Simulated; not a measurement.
# Sm2P2, PBE: a self-consistent calculation at fixed positions

Program: an electronic-structure code (development build), plane waves with its own PAW datasets. The cell is a known structure type with other elements put in, at an estimated volume. It was generated, and needn't be a real material.

## Input

Lengths are in Å, energies in eV and positions fractional. Keys for the starting density, mixing and convergence are left out.

```yaml
crystal:
  lattice:
    - [5.72586343, 2.86293171, 2.86293171]
    - [2.86293171, 5.72586343, 2.86293171]
    - [2.86293171, 2.86293171, 5.72586343]
  atoms:
    - { symbol: Sm, position: [0.0, 0.0, 0.0], spin: 5.0 }
    - { symbol: Sm, position: [0.5, 0.5, 0.5], spin: -5.0 }
    - { symbol: P, position: [0.25, 0.25, 0.25] }
    - { symbol: P, position: [0.75, 0.75, 0.75] }
kpoints:
  mp_grid: { grid: [5, 5, 5], shift: [0.5, 0.5, 0.5] }
magnetization:
  spin_polarized: true
scf:
  occupations: { method: fermi_dirac }
hamiltonian:
  pseudopotentials: { kind: paw }
  xc: pbe
basis:
  ecutwfc: 420
```

## Result

- Free energy: -18005.5639 eV per cell, -4501.3910 eV per atom (its zero depends on the PAW datasets)
- Energy extrapolated to zero smearing: -18005.3436 eV per cell
- Valence electrons: 42
- k-points at the start of the run: 19
- Spin: collinear
- Total spin moment of the cell: about 0.0 μB

Electrons near each atom are the smooth valence density's integral over a sphere (radii in Å: Sm 1.40, P 1.39). The spheres may overlap, only waves up to 11 Å⁻¹ are summed, and the values aren't ionic charges. The spin moments are the program's own, from other spheres that don't overlap.

| Atom | Electrons | Spin moment, μB |
|---|---|---|
| Sm 1 | 13.75 | 5.30 |
| Sm 2 | 13.75 | -5.30 |
| P 3 | 4.59 | 0.00 |
| P 4 | 4.59 | 0.00 |

Long-wave Fourier components of the smooth valence density, as its integral over the cell times exp(-iG·r), in electrons:

| h k l | d, Å | Re | Im |
|---|---|---|---|
| 0 1 1 | 3.306 | 14.5 | 0.00 |
| 1 0 1 | 3.306 | 14.5 | 0.00 |
| 1 1 0 | 3.306 | 14.5 | 0.00 |
| 2 2 2 | 3.306 | 14.5 | 0.00 |
| 2 1 1 | 2.863 | 19.8 | 0.00 |
| 1 1 2 | 2.863 | 19.8 | 0.00 |
| 1 2 1 | 2.863 | 19.8 | 0.00 |
| 1 0 -1 | 2.024 | 11.1 | 0.00 |
| 1 -1 0 | 2.024 | 11.1 | 0.00 |
| 0 1 -1 | 2.024 | 11.1 | 0.00 |
| 3 2 3 | 2.024 | 11.1 | 0.00 |
| 3 3 2 | 2.024 | 11.1 | 0.00 |
| 2 3 3 | 2.024 | 11.1 | 0.00 |
| 2 0 0 | 1.726 | 7.74 | 0.00 |

This state isn't known to be the ground state. An open f shell has many self-consistent states, and a run often ends in a higher one.
